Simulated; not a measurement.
# Yb2P2O8, a composed functional: a self-consistent calculation at fixed positions

Program: an electronic-structure code (development build), plane waves with its own PAW datasets. The cell is a known structure type with other elements put in, at an estimated volume. It was generated, and needn't be a real material.

## Input

Lengths are in Å, energies in eV and positions fractional. Keys for the starting density, mixing and convergence are left out.

```yaml
crystal:
  lattice:
    - [-3.442243, 3.442243, 3.082722]
    - [3.442243, -3.442243, 3.082722]
    - [3.442243, 3.442243, -3.082722]
  atoms:
    - { symbol: Yb, position: [0.875, 0.125, 0.75] }
    - { symbol: Yb, position: [0.125, 0.875, 0.25] }
    - { symbol: P, position: [0.625, 0.375, 0.25] }
    - { symbol: P, position: [0.375, 0.625, 0.75] }
    - { symbol: O, position: [0.6319, 0.199, 0.4329] }
    - { symbol: O, position: [0.199, 0.2661, 0.5671] }
    - { symbol: O, position: [0.2661, 0.199, 0.0671] }
    - { symbol: O, position: [0.199, 0.6319, 0.9329] }
    - { symbol: O, position: [0.3681, 0.801, 0.5671] }
    - { symbol: O, position: [0.801, 0.3681, 0.0671] }
    - { symbol: O, position: [0.7339, 0.801, 0.9329] }
    - { symbol: O, position: [0.801, 0.7339, 0.4329] }
kpoints:
  mp_grid: { grid: [4, 4, 4], shift: [0.5, 0.5, 0.5] }
magnetization:
  spin_polarized: false
scf:
  occupations: { method: fermi_dirac }
hamiltonian:
  pseudopotentials: { kind: paw }
  xc: { exchange: r2scan, correlation: pbesol }
basis:
  ecutwfc: 500
```

## Result

- Free energy: -33730.4342 eV per cell, -2810.8695 eV per atom (its zero depends on the PAW datasets)
- Energy extrapolated to zero smearing: -33730.1660 eV per cell
- Valence electrons: 106
- k-points at the start of the run: 32 (the crystal's symmetry wasn't imposed)
- Spin: not polarised

Electrons near each atom are the smooth valence density's integral over a sphere (radii in Å: Yb 1.40, P 1.39, O 0.95). The spheres may overlap, only waves up to 11 Å⁻¹ are summed, and the values aren't ionic charges.

| Atom | Electrons |
|---|---|
| Yb 1 | 22.04 |
| Yb 2 | 22.04 |
| P 3 | 7.45 |
| P 4 | 7.45 |
| O 5 | 5.84 |
| O 6 | 5.84 |
| O 7 | 5.84 |
| O 8 | 5.84 |
| O 9 | 5.85 |
| O 10 | 5.85 |
| O 11 | 5.85 |
| O 12 | 5.85 |

Long-wave Fourier components of the smooth valence density, as its integral over the cell times exp(-iG·r), in electrons:

| h k l | d, Å | Re | Im |
|---|---|---|---|
| 0 1 0 | 4.593 | 22.2 | 0.00 |
| 0 1 -1 | 4.593 | -22.2 | 0.00 |
| 1 0 0 | 4.593 | 22.2 | 0.00 |
| 1 0 -1 | 4.593 | 22.2 | 0.00 |
| 1 -1 1 | 3.442 | -45.2 | 0.00 |
| 1 -1 -1 | 3.442 | 45.2 | 0.00 |
| 0 1 1 | 2.755 | 10.1 | 0.00 |
| 0 1 -2 | 2.755 | -10.1 | 0.00 |
| 1 0 1 | 2.755 | -10.1 | 0.00 |
| 1 0 -2 | 2.755 | -10.1 | 0.00 |
| 1 -2 0 | 2.755 | -10.1 | 0.00 |
| 1 -2 1 | 2.755 | -10.1 | 0.00 |
| 2 -1 0 | 2.755 | -10.1 | 0.00 |
| 2 -1 -1 | 2.755 | 10.1 | 0.00 |

This state isn't known to be the ground state.
